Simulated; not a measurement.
# GdO, PBE0: a self-consistent calculation at fixed positions

Program: an electronic-structure code (development build), plane waves with its own PAW datasets. The cell is a known structure type with other elements put in, at an estimated volume. It was generated, and needn't be a real material.

## Input

Lengths are in Å, energies in eV and positions fractional. Keys for the starting density, mixing and convergence are left out.

```yaml
crystal:
  lattice:
    - [3.243896, 0.0, 0.0]
    - [0.0, 3.243896, 0.0]
    - [0.0, 0.0, 3.243896]
  atoms:
    - { symbol: Gd, position: [0.0, 0.0, 0.0] }
    - { symbol: O, position: [0.5, 0.5, 0.5] }
kpoints:
  mp_grid: { grid: [3, 3, 3], shift: [0, 0, 0] }
magnetization:
  spin_polarized: false
scf:
  occupations: { method: fermi_dirac, width: 0.0132 }
hamiltonian:
  pseudopotentials: { kind: paw }
  xc: pbe0
basis:
  ecutwfc: 420
```

## Result

The hybrid ran on the mesh above. Its free energy and density were then corrected to a 6×6×6 mesh, by adding the change that a PBE run showed between the two meshes.

- Free energy: -9893.0772 eV per cell, -4946.5386 eV per atom (its zero depends on the PAW datasets)
- Valence electrons: 24
- Spin: not polarised

Electrons near each atom are the smooth valence density's integral over a sphere (radii in Å: Gd 1.40, O 0.95). The spheres may overlap, only waves up to 11 Å⁻¹ are summed, and the values aren't ionic charges.

| Atom | Electrons |
|---|---|
| Gd 1 | 15.90 |
| O 2 | 5.57 |

Long-wave Fourier components of the smooth valence density, as its integral over the cell times exp(-iG·r), in electrons:

| h k l | d, Å | Re | Im |
|---|---|---|---|
| 0 0 1 | 3.244 | 6.52 | 0.00 |
| 0 1 0 | 3.244 | 6.52 | 0.00 |
| 1 0 0 | 3.244 | 6.52 | 0.00 |
| 0 1 1 | 2.294 | 11.8 | 0.00 |
| 0 1 -1 | 2.294 | 11.8 | 0.00 |
| 1 0 1 | 2.294 | 11.8 | 0.00 |
| 1 0 -1 | 2.294 | 11.8 | 0.00 |
| 1 1 0 | 2.294 | 11.8 | 0.00 |
| 1 -1 0 | 2.294 | 11.8 | 0.00 |
| 1 1 1 | 1.873 | 3.49 | 0.00 |
| 1 1 -1 | 1.873 | 3.52 | 0.00 |
| 1 -1 1 | 1.873 | 3.52 | 0.00 |
| 1 -1 -1 | 1.873 | 3.52 | 0.00 |
| 0 0 2 | 1.622 | 6.57 | 0.00 |

A later search on this cell and these settings reached a lower state, so the state above isn't the ground state.
